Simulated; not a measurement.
# NaCd4As3Be, a composed functional: a self-consistent calculation at fixed positions

Program: an electronic-structure code (development build), plane waves with its own PAW datasets. The cell is a crystal's, with a point defect. It was generated, and needn't be a real material.

## Input

Lengths are in Å, energies in eV and positions fractional. Keys for the starting density, mixing and convergence are left out.

```yaml
crystal:
  lattice:
    - [2.25597, 3.925081, -0.083038]
    - [-2.216215, 3.902128, -0.011375]
    - [-0.193866, -2.74645, 11.432251]
  atoms:
    - { symbol: Na, position: [0.482365, 0.49108, 0.500275] }
    - { symbol: Cd, position: [0.096536, 0.091707, 0.29319] }
    - { symbol: Cd, position: [0.896753, 0.904257, 0.702232] }
    - { symbol: Cd, position: [0.315268, 0.283505, 0.902422] }
    - { symbol: Cd, position: [0.733183, 0.678754, 0.098779] }
    - { symbol: As, position: [0.211108, 0.206575, 0.665264] }
    - { symbol: As, position: [0.780332, 0.770597, 0.346171] }
    - { symbol: As, position: [0.995547, 0.987583, 0.002051] }
    - { symbol: Be, position: [0.361837, 0.394515, 0.152] }
kpoints:
  mp_grid: { grid: [3, 3, 1], shift: [0, 0, 0] }
magnetization:
  spin_polarized: false
scf:
  occupations: { method: fermi_dirac }
hamiltonian:
  pseudopotentials: { kind: paw }
  xc: { preset: r2scan0, exx: 0.241 }
basis:
  ecutwfc: 500
```

## Result

The hybrid ran on the mesh above. Its free energy and density were then corrected to a 5×5×2 mesh, by adding the change that an r2SCAN run showed between the two meshes.

- Free energy: -49243.8903 eV per cell, -5471.5434 eV per atom (its zero depends on the PAW datasets)
- Valence electrons: 136
- k-points at the start of the run: 5
- Spin: not polarised

Electrons near each atom are the smooth valence density's integral over a sphere (radii in Å: Na 1.40, Cd 1.40, As 1.40, Be 1.31). The spheres may overlap, only waves up to 11 Å⁻¹ are summed, and the values aren't ionic charges.

| Atom | Electrons |
|---|---|
| Na 1 | 8.22 |
| Cd 2 | 18.75 |
| Cd 3 | 18.74 |
| Cd 4 | 18.70 |
| Cd 5 | 18.80 |
| As 6 | 14.14 |
| As 7 | 14.06 |
| As 8 | 14.04 |
| Be 9 | 1.44 |

Long-wave Fourier components of the smooth valence density, as its integral over the cell times exp(-iG·r), in electrons:

| h k l | d, Å | Re | Im |
|---|---|---|---|
| 0 0 1 | 11.394 | 11.9 | -1.36 |
| 0 0 2 | 5.697 | -8.31 | -1.86 |
| 1 1 -1 | 3.898 | 20.9 | 2.03 |
| 1 0 0 | 3.856 | 26.1 | 0.67 |
| 0 1 0 | 3.848 | 24.0 | -0.61 |
| 1 0 -1 | 3.833 | -15.9 | 2.72 |
| 0 0 3 | 3.798 | 41.0 | -2.08 |
| 1 1 0 | 3.794 | -17.4 | 2.37 |
| 0 1 -1 | 3.758 | -18.2 | -4.69 |
| 1 1 -2 | 3.590 | 17.6 | 4.97 |
| 0 1 1 | 3.543 | 19.1 | 2.24 |
| 1 0 1 | 3.495 | 19.9 | -1.60 |
| 1 0 -2 | 3.445 | -36.0 | 5.74 |
| 1 1 1 | 3.361 | -35.0 | 1.10 |

This state isn't known to be the ground state.
